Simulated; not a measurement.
# Ca2Br2F2, r2SCAN: a self-consistent calculation at fixed positions

Program: an electronic-structure code (development build), plane waves with its own PAW datasets. The cell is a known structure type with other elements put in, then strained and with its atoms displaced. It was generated, and needn't be a real material.

## Input

Lengths are in Å, energies in eV and positions fractional. Keys for the starting density, mixing and convergence are left out.

```yaml
crystal:
  lattice:
    - [3.826838, 0.100425, 0.02315]
    - [0.100425, 3.787954, 0.025052]
    - [0.051372, 0.055593, 8.502916]
  atoms:
    - { symbol: Ca, position: [0.747975, 0.750491, 0.367927] }
    - { symbol: Ca, position: [0.191791, 0.272983, 0.631937] }
    - { symbol: Br, position: [0.234046, 0.235879, 0.180122] }
    - { symbol: Br, position: [0.729519, 0.706541, 0.82916] }
    - { symbol: F, position: [0.75548, 0.304248, 0.511561] }
    - { symbol: F, position: [0.32137, 0.69366, 0.474952] }
kpoints:
  mp_grid: { grid: [5, 5, 2], shift: [0.0, 0.5, 0.0] }
magnetization:
  spin_polarized: false
scf:
  occupations: { method: fermi_dirac }
  lower_state_search: "off"
hamiltonian:
  pseudopotentials: { kind: paw }
  xc: r2scan
basis:
  ecutwfc: 500
```

## Result

- Free energy: -10860.4066 eV per cell, -1810.0678 eV per atom (its zero depends on the PAW datasets)
- Energy extrapolated to zero smearing: -10860.4066 eV per cell
- Valence electrons: 48
- k-points at the start of the run: 26
- Spin: not polarised

Electrons near each atom are the smooth valence density's integral over a sphere (radii in Å: Ca 1.40, Br 1.40, F 0.96). The spheres may overlap, only waves up to 11 Å⁻¹ are summed, and the values aren't ionic charges.

| Atom | Electrons |
|---|---|
| Ca 1 | 8.91 |
| Ca 2 | 8.71 |
| Br 3 | 6.13 |
| Br 4 | 6.11 |
| F 5 | 6.86 |
| F 6 | 6.86 |

Long-wave Fourier components of the smooth valence density, as the integral over the cell of the density times exp(-iG·r), in electrons:

| h k l | d, Å | Re | Im |
|---|---|---|---|
| 0 0 1 | 8.502 | -19.9 | -0.78 |
| 0 0 2 | 4.251 | 5.41 | 1.38 |
| 1 0 0 | 3.823 | -0.23 | 1.03 |
| 0 1 0 | 3.784 | -5.85 | -0.10 |
| 1 0 1 | 3.502 | 1.83 | 0.61 |
| 0 1 1 | 3.473 | 8.27 | -1.55 |
| 1 0 -1 | 3.471 | -0.25 | -2.10 |
| 0 1 -1 | 3.441 | 0.29 | 1.85 |
| 1 0 2 | 2.859 | -14.5 | -2.29 |
| 0 1 2 | 2.844 | -20.3 | -0.22 |
| 0 0 3 | 2.834 | -6.42 | -0.86 |
| 1 0 -2 | 2.826 | 9.89 | 4.06 |
| 0 1 -2 | 2.809 | 13.5 | 0.29 |
| 1 1 0 | 2.763 | -4.76 | -5.05 |

This state isn't known to be the ground state.
